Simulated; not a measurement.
# S2OsRb2, r2SCAN0: a self-consistent calculation at fixed positions

Program: an electronic-structure code (development build), plane waves with its own PAW datasets. The cell is a known structure type with other elements put in, at an estimated volume. It was generated, and needn't be a real material.

## Input

Lengths are in Å, energies in eV and positions fractional. Keys for the starting density, mixing and convergence are left out.

```yaml
crystal:
  lattice:
    - [0.0, 0.0, 3.611219]
    - [4.89598, -3.636022, 1.80561]
    - [4.89598, 3.636022, -1.80561]
  atoms:
    - { symbol: S, position: [0.705, 0.795, 0.205] }
    - { symbol: S, position: [0.295, 0.205, 0.795] }
    - { symbol: Os, position: [0.0, 0.0, 0.0], spin: 2.0 }
    - { symbol: Rb, position: [0.5, 0.685, 0.685] }
    - { symbol: Rb, position: [0.5, 0.315, 0.315] }
kpoints:
  mp_grid: { grid: [6, 3, 3], shift: [0, 0, 0] }
magnetization:
  spin_polarized: true
scf:
  occupations: { method: fermi_dirac }
hamiltonian:
  pseudopotentials: { kind: paw }
  xc: r2scan0
basis:
  ecutwfc: 500
```

## Result

- Free energy: -19763.6074 eV per cell, -3952.7215 eV per atom (its zero depends on the PAW datasets)
- Energy extrapolated to zero smearing: -19763.6074 eV per cell
- Valence electrons: 46
- k-points at the start of the run: 20
- Spin: collinear
- Total spin moment of the cell: about 2.0 μB

Electrons near each atom are the smooth valence density's integral over a sphere (radii in Å: S 1.32, Os 1.40, Rb 1.40). The spheres may overlap, only waves up to 11 Å⁻¹ are summed, and the values aren't ionic charges. The spin moments are the program's own, from other spheres that don't overlap.

| Atom | Electrons | Spin moment, μB |
|---|---|---|
| S 1 | 5.58 | 0.06 |
| S 2 | 5.58 | 0.06 |
| Os 3 | 14.94 | 1.27 |
| Rb 4 | 7.49 | 0.01 |
| Rb 5 | 7.49 | 0.01 |

Long-wave Fourier components of the smooth valence density, as its integral over the cell times exp(-iG·r), in electrons:

| h k l | d, Å | Re | Im |
|---|---|---|---|
| 0 0 1 | 5.838 | 10.8 | 0.00 |
| 0 1 0 | 5.838 | 10.8 | 0.00 |
| 0 1 1 | 4.896 | 13.1 | 0.00 |
| 0 1 -1 | 3.636 | 15.1 | 0.00 |
| 1 0 -1 | 3.388 | 7.47 | 0.00 |
| 1 1 0 | 3.388 | 7.47 | 0.00 |
| 1 0 0 | 3.234 | -0.92 | 0.00 |
| 1 1 -1 | 3.234 | -0.92 | 0.00 |
| 0 1 2 | 2.978 | 18.0 | 0.00 |
| 0 2 1 | 2.978 | 18.0 | 0.00 |
| 0 0 2 | 2.919 | -1.01 | 0.00 |
| 0 2 0 | 2.919 | -1.00 | 0.00 |
| 1 0 -2 | 2.699 | 11.9 | 0.00 |
| 1 1 1 | 2.699 | 11.9 | 0.00 |

This state isn't known to be the ground state.
